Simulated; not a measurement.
# SnSe4Co2Hg, r2SCAN with spin-orbit coupling: a self-consistent calculation at fixed positions

Program: an electronic-structure code (development build), plane waves with its own PAW datasets. The cell is a known structure type with other elements put in, at an estimated volume. It was generated, and needn't be a real material.

## Input

Lengths are in Å, energies in eV and positions fractional. Keys for the starting density, mixing and convergence are left out.

```yaml
crystal:
  lattice:
    - [0.0, 5.823043, 0.0]
    - [5.823043, 0.0, 0.0]
    - [2.911522, 2.911522, -5.703312]
  atoms:
    - { symbol: Sn, position: [0.5, 0.5, 0.0] }
    - { symbol: Se, position: [0.3973, 0.3973, 0.7236] }
    - { symbol: Se, position: [0.6027, 0.1209, 0.2764] }
    - { symbol: Se, position: [0.8791, 0.8791, 0.7236] }
    - { symbol: Se, position: [0.1209, 0.6027, 0.2764] }
    - { symbol: Co, position: [0.75, 0.25, 0.5], spin: 3, spin_axis: [0.4139, 0.4139, -0.81078] }
    - { symbol: Co, position: [0.25, 0.75, 0.5], spin: 3, spin_axis: [0.4139, 0.4139, -0.81078] }
    - { symbol: Hg, position: [0.0, 0.0, 0.0] }
kpoints:
  mp_grid: { grid: [4, 4, 3], shift: [0.0, 0.0, 0.5] }
magnetization:
  noncollinear: true
  spin_orbit: true
scf:
  occupations: { method: fermi_dirac }
hamiltonian:
  pseudopotentials: { kind: paw_fr }
  xc: r2scan
basis:
  ecutwfc: 500
```

## Result

- Free energy: -51992.5143 eV per cell, -6499.0643 eV per atom (its zero depends on the PAW datasets)
- Energy extrapolated to zero smearing: -51992.4876 eV per cell
- Valence electrons: 132
- k-points at the start of the run: 26
- Spin: spinor wavefunctions
- Total spin moment of the cell: about (1.7, 1.7, -3.4) μB

Electrons near each atom are the smooth valence density's integral over a sphere (radii in Å: Sn 1.40, Se 1.40, Co 1.39, Hg 1.40). The spheres may overlap, only waves up to 11 Å⁻¹ are summed, and the values aren't ionic charges. The spin moments are the program's own, under a smooth weight round each atom that overlaps its neighbours', so an atom can show some of a neighbour's spin and they needn't add up to the total.

| Atom | Electrons | Spin moment (x, y, z), μB |
|---|---|---|
| Sn 1 | 12.32 | -0.01, -0.01, 0.01 |
| Se 2 | 15.18 | 0.01, 0.01, -0.02 |
| Se 3 | 15.16 | 0.02, 0.02, -0.03 |
| Se 4 | 15.18 | 0.01, 0.01, -0.02 |
| Se 5 | 15.16 | 0.02, 0.02, -0.03 |
| Co 6 | 16.41 | 0.78, 0.78, -1.53 |
| Co 7 | 16.41 | 0.78, 0.78, -1.53 |
| Hg 8 | 18.60 | 0.00, 0.00, 0.00 |

Long-wave Fourier components of the smooth valence density, as its integral over the cell times exp(-iG·r), in electrons:

| h k l | d, Å | Re | Im |
|---|---|---|---|
| 0 0 1 | 5.703 | -11.3 | -0.06 |
| 0 1 1 | 5.186 | 3.56 | 0.00 |
| 1 0 1 | 5.186 | 3.56 | 0.00 |
| 0 1 0 | 5.186 | 3.56 | 0.00 |
| 1 0 0 | 5.186 | 3.56 | 0.00 |
| 1 -1 0 | 4.117 | -3.01 | 0.00 |
| 1 1 1 | 4.117 | -3.07 | 0.00 |
| 1 1 2 | 3.338 | 48.7 | -45.7 |
| 1 -1 1 | 3.338 | 48.7 | 45.7 |
| 1 -1 -1 | 3.338 | 48.7 | -45.7 |
| 1 1 0 | 3.338 | 48.7 | 45.7 |
| 0 1 2 | 3.184 | 6.87 | 0.00 |
| 1 0 2 | 3.184 | 6.87 | 0.00 |
| 0 1 -1 | 3.184 | 6.87 | 0.00 |

This state isn't known to be the ground state.
